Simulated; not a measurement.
# O6V4, a composed functional: a self-consistent calculation at fixed positions

Program: an electronic-structure code (development build), plane waves with its own PAW datasets. The cell is strained, with displaced atoms. It was generated, and needn't be a real material.

## Input

Lengths are in Å, energies in eV and positions fractional. Keys for the starting density, mixing and convergence are left out.

```yaml
crystal:
  lattice:
    - [4.27197158, 2.4974398, -0.00774039]
    - [4.26695792, -2.48881975, 0.00741041]
    - [5.53207413, 0.0196597, -4.58136967]
  atoms:
    - { symbol: O, position: [0.1916733, 0.50305506, 0.24814145] }
    - { symbol: O, position: [0.4968711, 0.81702434, 0.24782129] }
    - { symbol: O, position: [0.80697416, 0.49368692, 0.75574878] }
    - { symbol: O, position: [0.50126676, 0.18647054, 0.75068486] }
    - { symbol: O, position: [0.18394361, 0.81465735, 0.75559199] }
    - { symbol: O, position: [0.79751862, 0.19021821, 0.25627363] }
    - { symbol: V, position: [0.76836878, 0.77254326, 0.95456633] }
    - { symbol: V, position: [0.2385565, 0.24706871, 0.52945092] }
    - { symbol: V, position: [0.22445873, 0.22385266, 0.05005459] }
    - { symbol: V, position: [0.77794598, 0.76312924, 0.45461833] }
kpoints:
  mp_grid: { grid: [3, 3, 2], shift: [0, 0, 0] }
magnetization:
  spin_polarized: false
scf:
  occupations: { method: fermi_dirac }
hamiltonian:
  pseudopotentials: { kind: paw }
  xc: { exchange: pbesol, correlation: pbesol, exx: { coeff: 0.177 } }
basis:
  ecutwfc: 420
```

## Result

The hybrid ran on the mesh above. Its free energy and density were then corrected to a 5×5×4 mesh, by adding the change that a PBEsol run showed between the two meshes.

- Free energy: -14930.5725 eV per cell, -1493.0573 eV per atom (its zero depends on the PAW datasets)
- Valence electrons: 88
- k-points at the start of the run: 10
- Spin: not polarised

Electrons near each atom are the smooth valence density's integral over a sphere (radii in Å: O 0.95, V 1.40). The spheres may overlap, only waves up to 11 Å⁻¹ are summed, and the values aren't ionic charges.

| Atom | Electrons |
|---|---|
| O 1 | 5.84 |
| O 2 | 5.80 |
| O 3 | 5.78 |
| O 4 | 5.78 |
| O 5 | 6.20 |
| O 6 | 6.23 |
| V 7 | 14.62 |
| V 8 | 14.50 |
| V 9 | 14.44 |
| V 10 | 14.48 |

Long-wave Fourier components of the smooth valence density, as its integral over the cell times exp(-iG·r), in electrons:

| h k l | d, Å | Re | Im |
|---|---|---|---|
| 0 0 1 | 4.581 | -0.01 | -1.29 |
| 1 1 1 | 4.116 | 0.41 | -1.07 |
| 1 0 1 | 4.098 | -1.36 | 0.23 |
| 0 1 1 | 4.078 | 1.00 | 0.46 |
| 0 1 0 | 3.684 | 1.72 | -0.19 |
| 1 0 0 | 3.671 | 2.05 | 0.08 |
| 1 1 2 | 3.569 | -37.8 | -0.10 |
| 1 1 0 | 2.723 | -27.6 | 1.12 |
| 1 0 2 | 2.670 | -9.90 | 0.03 |
| 0 1 2 | 2.655 | -10.8 | -0.14 |
| 1 -1 0 | 2.493 | 16.7 | -0.59 |
| 2 1 2 | 2.473 | -6.30 | -0.07 |
| 1 2 2 | 2.468 | -5.78 | 0.15 |
| 0 1 -1 | 2.341 | 1.84 | 0.76 |

This state isn't known to be the ground state.
